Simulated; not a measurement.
# Rb, a composed functional: a self-consistent calculation at fixed positions

Program: an electronic-structure code (development build), plane waves with its own PAW datasets. The system is an isolated atom, molecule or cluster in a periodic box.

## Input

Lengths are in Å, energies in eV and positions fractional. Keys for the starting density, mixing and convergence are left out.

```yaml
crystal:
  lattice:
    - [11.550413, 0.0, 0.0]
    - [0.0, 8.476265, 0.0]
    - [0.0, 0.0, 9.465713]
  atoms:
    - { symbol: Rb, position: [0.670476, 0.964641, 0.010401] }
kpoints:
  mp_grid: { grid: [1, 1, 1], shift: [0.0, 0.0, 0.0] }
magnetization:
  spin_polarized: false
scf:
  occupations: { method: fermi_dirac }
  lower_state_search: "off"
hamiltonian:
  pseudopotentials: { kind: paw }
  xc: { exchange: { rpw86: 0.86, slater: 0.14 }, correlation: pbe }
basis:
  ecutwfc: 420
```

## Result

- Free energy: -3278.7337 eV per cell, -3278.7337 eV per atom (its zero depends on the PAW datasets)
- Energy extrapolated to zero smearing: -3278.6644 eV per cell
- Valence electrons: 9
- k-points at the start of the run: 1
- Spin: not polarised

Electrons near each atom are the smooth valence density's integral over a sphere (radii in Å: Rb 1.40). The spheres may overlap, only waves up to 11 Å⁻¹ are summed, and the values aren't ionic charges.

| Atom | Electrons |
|---|---|
| Rb 1 | 7.41 |

Long-wave Fourier components of the smooth valence density, as its integral over the cell times exp(-iG·r), in electrons:

| h k l | d, Å | Re | Im |
|---|---|---|---|
| 1 0 0 | 11.550 | -3.98 | 7.29 |
| 0 0 1 | 9.466 | 7.95 | -0.52 |
| 0 1 0 | 8.476 | 7.52 | 1.70 |
| 1 0 1 | 7.321 | -3.15 | 6.78 |
| 1 0 -1 | 7.321 | -4.00 | 6.32 |
| 1 1 0 | 6.834 | -4.81 | 5.46 |
| 1 -1 0 | 6.834 | -1.99 | 7.00 |
| 0 1 1 | 6.315 | 6.97 | 1.10 |
| 0 1 -1 | 6.315 | 6.77 | 2.00 |
| 2 0 0 | 5.775 | -3.73 | -5.80 |
| 1 1 1 | 5.541 | -4.09 | 5.31 |
| 1 1 -1 | 5.541 | -4.75 | 4.73 |
| 1 -1 1 | 5.541 | -1.41 | 6.55 |
| 1 -1 -1 | 5.541 | -2.25 | 6.31 |

This state isn't known to be the ground state.
